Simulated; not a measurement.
# BaScO2, a composed functional: a self-consistent calculation at fixed positions

Program: an electronic-structure code (development build), plane waves with its own PAW datasets. The cell is a known structure type with other elements put in, at an estimated volume. It was generated, and needn't be a real material.

## Input

Lengths are in Å, energies in eV and positions fractional. Keys for the starting density, mixing and convergence are left out.

```yaml
crystal:
  lattice:
    - [3.42261, 0.0, 0.0]
    - [-1.711305, 2.964071, 0.0]
    - [0.0, -1.976044, 5.8629]
  atoms:
    - { symbol: Ba, position: [0.5, 0.0, 0.5] }
    - { symbol: Sc, position: [0.0, 0.0, 0.0] }
    - { symbol: O, position: [0.262, 0.524, 0.786] }
    - { symbol: O, position: [0.738, 0.476, 0.214] }
kpoints:
  mp_grid: { grid: [4, 4, 2], shift: [0, 0, 0] }
magnetization:
  spin_polarized: false
scf:
  occupations: { method: cold, width: 0.0612 }
hamiltonian:
  pseudopotentials: { kind: paw }
  xc: { preset: r2scan0, exx: 0.063 }
basis:
  ecutwfc: 500
```

## Result

The hybrid ran on the mesh above. Its free energy and density were then corrected to a 6×6×3 mesh, by adding the change that an r2SCAN run showed between the two meshes.

- Free energy: -9247.7986 eV per cell, -2311.9496 eV per atom (its zero depends on the PAW datasets)
- Valence electrons: 33
- k-points at the start of the run: 14
- Spin: not polarised

Electrons near each atom are the smooth valence density's integral over a sphere (radii in Å: Ba 1.40, Sc 1.40, O 0.95). The spheres may overlap, only waves up to 11 Å⁻¹ are summed, and the values aren't ionic charges.

| Atom | Electrons |
|---|---|
| Ba 1 | 7.61 |
| Sc 2 | 9.50 |
| O 3 | 5.70 |
| O 4 | 5.70 |

Long-wave Fourier components of the smooth valence density, as its integral over the cell times exp(-iG·r), in electrons:

| h k l | d, Å | Re | Im |
|---|---|---|---|
| 0 0 1 | 5.863 | 4.36 | 0.00 |
| 0 0 2 | 2.932 | 1.37 | 0.00 |
| 0 1 -1 | 2.923 | 2.20 | 0.00 |
| 1 0 0 | 2.923 | 2.20 | 0.00 |
| 1 -1 0 | 2.923 | 2.20 | 0.00 |
| 0 1 0 | 2.809 | 0.33 | 0.00 |
| 1 0 -1 | 2.809 | 0.33 | 0.00 |
| 1 -1 1 | 2.809 | 0.33 | 0.00 |
| 0 1 -2 | 2.458 | 14.9 | 0.00 |
| 1 0 1 | 2.458 | 14.8 | 0.00 |
| 1 -1 -1 | 2.458 | 14.8 | 0.00 |
| 0 1 1 | 2.267 | 0.49 | 0.00 |
| 1 0 -2 | 2.267 | 0.50 | 0.00 |
| 1 -1 2 | 2.267 | 0.50 | 0.00 |

This state isn't known to be the ground state.
